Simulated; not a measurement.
# Cu2La, a composed functional: a self-consistent calculation at fixed positions

Program: an electronic-structure code (development build), plane waves with its own PAW datasets. The cell is strained, with displaced atoms. It was generated, and needn't be a real material.

## Input

Lengths are in Å, energies in eV and positions fractional. Keys for the starting density, mixing and convergence are left out.

```yaml
crystal:
  lattice:
    - [4.260959, 0.096553, -0.08853]
    - [-2.046862, 3.669733, 0.040495]
    - [-0.07755, -0.003814, 3.838006]
  atoms:
    - { symbol: Cu, position: [0.316507, 0.63169, 0.526847], spin: 1.0 }
    - { symbol: Cu, position: [0.701251, 0.372499, 0.505164], spin: 1.0 }
    - { symbol: La, position: [0.982558, 0.98045, 0.880079] }
kpoints:
  mp_grid: { grid: [3, 3, 3], shift: [0, 0, 0] }
magnetization:
  spin_polarized: true
scf:
  occupations: { method: gaussian, width: 0.1479 }
hamiltonian:
  pseudopotentials: { kind: paw }
  xc:
    exchange: hjs_pbesol
    correlation: pbesol
    exx: { coeff: 0.315, omega: 0.27 }
basis:
  ecutwfc: 420
```

## Result

The hybrid ran on the mesh above. Its free energy and density were then corrected to a 5×5×5 mesh, by adding the change that a PBEsol run showed between the two meshes.

- Free energy: -19397.7663 eV per cell, -6465.9221 eV per atom (its zero depends on the PAW datasets)
- Valence electrons: 49
- k-points at the start of the run: 14
- Spin: collinear
- Total spin moment of the cell: about -0.8 μB

Electrons near each atom are the smooth valence density's integral over a sphere (radii in Å: Cu 1.40, La 1.40). The spheres may overlap, only waves up to 11 Å⁻¹ are summed, and the values aren't ionic charges. The spin moments are the program's own, from other spheres that don't overlap.

| Atom | Electrons | Spin moment, μB |
|---|---|---|
| Cu 1 | 18.74 | -0.04 |
| Cu 2 | 18.74 | -0.04 |
| La 3 | 8.23 | -0.16 |

Long-wave Fourier components of the smooth valence density, as its integral over the cell times exp(-iG·r), in electrons:

| h k l | d, Å | Re | Im |
|---|---|---|---|
| 0 0 1 | 3.836 | -27.8 | 7.15 |
| 1 0 0 | 3.766 | -5.81 | 1.24 |
| 0 1 0 | 3.715 | -16.5 | 0.96 |
| 1 -1 0 | 3.623 | -8.51 | 0.52 |
| 1 0 -1 | 2.738 | 10.7 | -1.61 |
| 1 -1 -1 | 2.680 | 16.0 | -1.40 |
| 0 1 -1 | 2.669 | 22.7 | -0.07 |
| 0 1 1 | 2.668 | 19.5 | 0.39 |
| 1 0 1 | 2.640 | 13.3 | 0.51 |
| 1 -1 1 | 2.589 | 12.3 | 0.53 |
| 1 1 0 | 2.184 | 24.3 | -1.11 |
| 2 -1 0 | 2.127 | 25.4 | -2.17 |
| 1 -2 0 | 2.100 | 24.3 | -0.90 |
| 0 0 2 | 1.918 | 21.5 | -3.26 |

This state isn't known to be the ground state.
